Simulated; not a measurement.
# CrCdCl3, B3LYP5: a self-consistent calculation at fixed positions

Program: an electronic-structure code (development build), plane waves with its own PAW datasets. The cell is a known structure type with other elements put in, then strained and with its atoms displaced. It was generated, and needn't be a real material.

## Input

Lengths are in Å, energies in eV and positions fractional. Keys for the starting density, mixing and convergence are left out.

```yaml
crystal:
  lattice:
    - [4.708122, 0.012238, -0.001541]
    - [0.012238, 4.754565, -0.001355]
    - [-0.001541, -0.001355, 4.739]
  atoms:
    - { symbol: Cr, position: [0.015049, 0.006468, 0.007379], spin: 3.0 }
    - { symbol: Cd, position: [0.51713, 0.488449, 0.487125], spin: 0.0 }
    - { symbol: Cl, position: [0.982911, 0.510508, 0.489641], spin: 0.0 }
    - { symbol: Cl, position: [0.509282, 0.996394, 0.490837], spin: 0.0 }
    - { symbol: Cl, position: [0.487989, 0.496667, 0.003645], spin: 0.0 }
kpoints:
  mp_grid: { grid: [4, 4, 4], shift: [0, 0, 0] }
magnetization:
  spin_polarized: true
scf:
  occupations: { method: methfessel_paxton, width: 0.1869 }
hamiltonian:
  pseudopotentials: { kind: paw }
  xc: b3lyp5
basis:
  ecutwfc: 420
```

## Result

- Free energy: -14894.2146 eV per cell, -2978.8429 eV per atom (its zero depends on the PAW datasets)
- Energy extrapolated to zero smearing: -14894.2146 eV per cell
- Valence electrons: 55
- k-points at the start of the run: 36
- Spin: collinear
- Total spin moment of the cell: about 5.0 μB

Electrons near each atom are the smooth valence density's integral over a sphere (radii in Å: Cr 1.40, Cd 1.40, Cl 1.28). The spheres may overlap, only waves up to 11 Å⁻¹ are summed, and the values aren't ionic charges. The spin moments are the program's own, from other spheres that don't overlap.

| Atom | Electrons | Spin moment, μB |
|---|---|---|
| Cr 1 | 12.70 | 4.65 |
| Cd 2 | 19.25 | 0.00 |
| Cl 3 | 6.45 | 0.01 |
| Cl 4 | 6.40 | 0.02 |
| Cl 5 | 6.41 | 0.01 |

Long-wave Fourier components of the smooth valence density, as its integral over the cell times exp(-iG·r), in electrons:

| h k l | d, Å | Re | Im |
|---|---|---|---|
| 0 1 0 | 4.755 | -10.4 | -1.32 |
| 0 0 1 | 4.739 | -10.3 | -2.67 |
| 1 0 0 | 4.708 | -10.3 | 1.17 |
| 0 1 -1 | 3.357 | 20.3 | -0.63 |
| 0 1 1 | 3.356 | 20.2 | 0.99 |
| 1 1 0 | 3.354 | 20.2 | -1.51 |
| 1 0 -1 | 3.341 | 20.1 | -4.23 |
| 1 0 1 | 3.339 | 20.3 | -2.74 |
| 1 -1 0 | 3.337 | 20.1 | -3.29 |
| 1 1 -1 | 2.739 | 5.69 | 0.69 |
| 1 1 1 | 2.737 | 5.50 | -1.58 |
| 1 -1 -1 | 2.728 | 5.99 | 3.35 |
| 1 -1 1 | 2.728 | 5.55 | 1.11 |
| 0 2 0 | 2.377 | 26.2 | 0.87 |

This state isn't known to be the ground state.
